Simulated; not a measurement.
# Ir4Cm2, BLYP +U with spin-orbit coupling: a self-consistent calculation at fixed positions

Program: an electronic-structure code (development build), plane waves with its own PAW datasets. The cell matches entry 1524325 of the Crystallography Open Database, at 1.035 times its volume per atom.

## Input

Lengths are in Å, energies in eV and positions fractional. Keys for the starting density, mixing and convergence are left out.

```yaml
crystal:
  lattice:
    - [0.0, 3.823578, 3.823578]
    - [3.823578, 0.0, 3.823578]
    - [3.823578, 3.823578, 0.0]
  atoms:
    - { symbol: Ir, position: [0.625, 0.625, 0.625] }
    - { symbol: Ir, position: [0.125, 0.625, 0.625] }
    - { symbol: Ir, position: [0.625, 0.625, 0.125] }
    - { symbol: Ir, position: [0.625, 0.125, 0.625] }
    - { symbol: Cm, position: [0.0, 0.0, 0.0] }
    - { symbol: Cm, position: [0.25, 0.25, 0.25] }
kpoints:
  mp_grid: { grid: [4, 4, 4], shift: [0.0, 0.0, 0.0] }
magnetization:
  noncollinear: true
  spin_orbit: true
scf:
  occupations: { method: fermi_dirac }
hamiltonian:
  pseudopotentials: { kind: paw_fr }
  xc: blyp
  hubbard:
    projectors: all-electron-ortho-atomic
    sites: [{ species: Ir, l: d, u_eff: 2.15 }]
basis:
  ecutwfc: 420
```

## Result

- Free energy: -80650.9542 eV per cell, -13441.8257 eV per atom (its zero depends on the PAW datasets)
- Energy extrapolated to zero smearing: -80650.7136 eV per cell
- Valence electrons: 104
- k-points at the start of the run: 8
- Spin: spinor wavefunctions, with every site's spin moment under 0.01 μB

Electrons near each atom are the smooth valence density's integral over a sphere (radii in Å: Ir 1.40, Cm 1.40). The spheres may overlap, only waves up to 11 Å⁻¹ are summed, and the values aren't ionic charges.

| Atom | Electrons |
|---|---|
| Ir 1 | 16.10 |
| Ir 2 | 16.10 |
| Ir 3 | 16.10 |
| Ir 4 | 16.10 |
| Cm 5 | 15.46 |
| Cm 6 | 15.46 |

Eigenvalues of the Hubbard occupation matrices (spin and orbital together):

- Ir 1 5d: 0.71 0.71 0.73 0.73 0.79 0.79 0.85 0.85 0.89 0.89
- Ir 2 5d: 0.71 0.71 0.73 0.73 0.79 0.79 0.85 0.85 0.89 0.89
- Ir 3 5d: 0.71 0.71 0.73 0.73 0.79 0.79 0.85 0.85 0.89 0.89
- Ir 4 5d: 0.71 0.71 0.73 0.73 0.79 0.79 0.85 0.85 0.89 0.89

Long-wave Fourier components of the smooth valence density, as its integral over the cell times exp(-iG·r), in electrons:

| h k l | d, Å | Re | Im |
|---|---|---|---|
| 0 0 1 | 4.415 | -5.60 | 5.60 |
| 0 1 0 | 4.415 | -5.60 | 5.60 |
| 1 0 0 | 4.415 | -5.60 | 5.60 |
| 1 1 1 | 4.415 | -5.60 | -5.60 |
| 0 1 -1 | 2.704 | 16.8 | 0.00 |
| 1 0 -1 | 2.704 | 16.8 | 0.00 |
| 1 1 2 | 2.704 | 16.8 | 0.00 |
| 1 -1 0 | 2.704 | 16.8 | 0.00 |
| 1 2 1 | 2.704 | 16.8 | 0.00 |
| 2 1 1 | 2.704 | 16.8 | 0.00 |
| 0 1 2 | 2.306 | 17.1 | 17.1 |
| 0 2 1 | 2.306 | 17.1 | 17.1 |
| 1 0 2 | 2.306 | 17.1 | 17.1 |
| 1 1 -1 | 2.306 | 17.1 | -17.1 |

A later search on this cell and these settings reached a lower state, so the state above isn't the ground state. An open f shell has many self-consistent states, and a run often ends in a higher one.
